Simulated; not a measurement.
# Rh4Th2, revPBE: a self-consistent calculation at fixed positions

Program: an electronic-structure code (development build), plane waves with its own PAW datasets. The cell is disordered. It was generated, and needn't be a real material.

## Input

Lengths are in Å, energies in eV and positions fractional. Keys for the starting density, mixing and convergence are left out.

```yaml
crystal:
  lattice:
    - [5.473579, 0.209263, 0.774888]
    - [-0.482219, 4.081884, -0.414416]
    - [-0.652928, 0.923994, 5.154558]
  atoms:
    - { symbol: Rh, position: [0.885602, 0.820152, 0.26843] }
    - { symbol: Rh, position: [0.154445, 0.020065, 0.89877] }
    - { symbol: Rh, position: [0.873575, 0.621939, 0.722749] }
    - { symbol: Rh, position: [0.688341, 0.112203, 0.608025] }
    - { symbol: Th, position: [0.350979, 0.57539, 0.586732] }
    - { symbol: Th, position: [0.573791, 0.295809, 0.10621] }
kpoints:
  mp_grid: { grid: [3, 5, 4], shift: [0.5, 0.5, 0.5] }
magnetization:
  spin_polarized: false
scf:
  occupations: { method: gaussian, width: 0.2617 }
  lower_state_search: "off"
hamiltonian:
  pseudopotentials: { kind: paw }
  xc: revpbe
basis:
  ecutwfc: 420
```

## Result

- Free energy: -52126.0409 eV per cell, -8687.6735 eV per atom (its zero depends on the PAW datasets)
- Energy extrapolated to zero smearing: -52125.9690 eV per cell
- Valence electrons: 92
- k-points at the start of the run: 30
- Spin: not polarised

Electrons near each atom are the smooth valence density's integral over a sphere (radii in Å: Rh 1.40, Th 1.40). The spheres may overlap, only waves up to 11 Å⁻¹ are summed, and the values aren't ionic charges.

| Atom | Electrons |
|---|---|
| Rh 1 | 16.49 |
| Rh 2 | 16.51 |
| Rh 3 | 16.86 |
| Rh 4 | 16.81 |
| Th 5 | 8.86 |
| Th 6 | 8.87 |

Long-wave Fourier components of the smooth valence density, as its integral over the cell times exp(-iG·r), in electrons:

| h k l | d, Å | Re | Im |
|---|---|---|---|
| 1 0 0 | 5.506 | 11.7 | 18.7 |
| 0 0 1 | 5.254 | -4.29 | 16.8 |
| 0 1 0 | 4.096 | 11.8 | 7.59 |
| 1 0 1 | 3.858 | 8.26 | -12.2 |
| 1 0 -1 | 3.746 | 3.43 | -15.8 |
| 1 -1 0 | 3.446 | 7.97 | -20.2 |
| 0 1 1 | 3.385 | 10.1 | -5.52 |
| 1 1 0 | 3.147 | 0.92 | 16.0 |
| 0 1 -1 | 3.095 | 0.97 | -0.75 |
| 1 -1 -1 | 2.962 | 7.09 | -3.10 |
| 1 1 1 | 2.810 | 12.5 | -17.6 |
| 1 -1 1 | 2.807 | 14.3 | -23.2 |
| 2 0 0 | 2.753 | -8.62 | 3.86 |
| 0 0 2 | 2.627 | -11.4 | -6.47 |

This state isn't known to be the ground state.
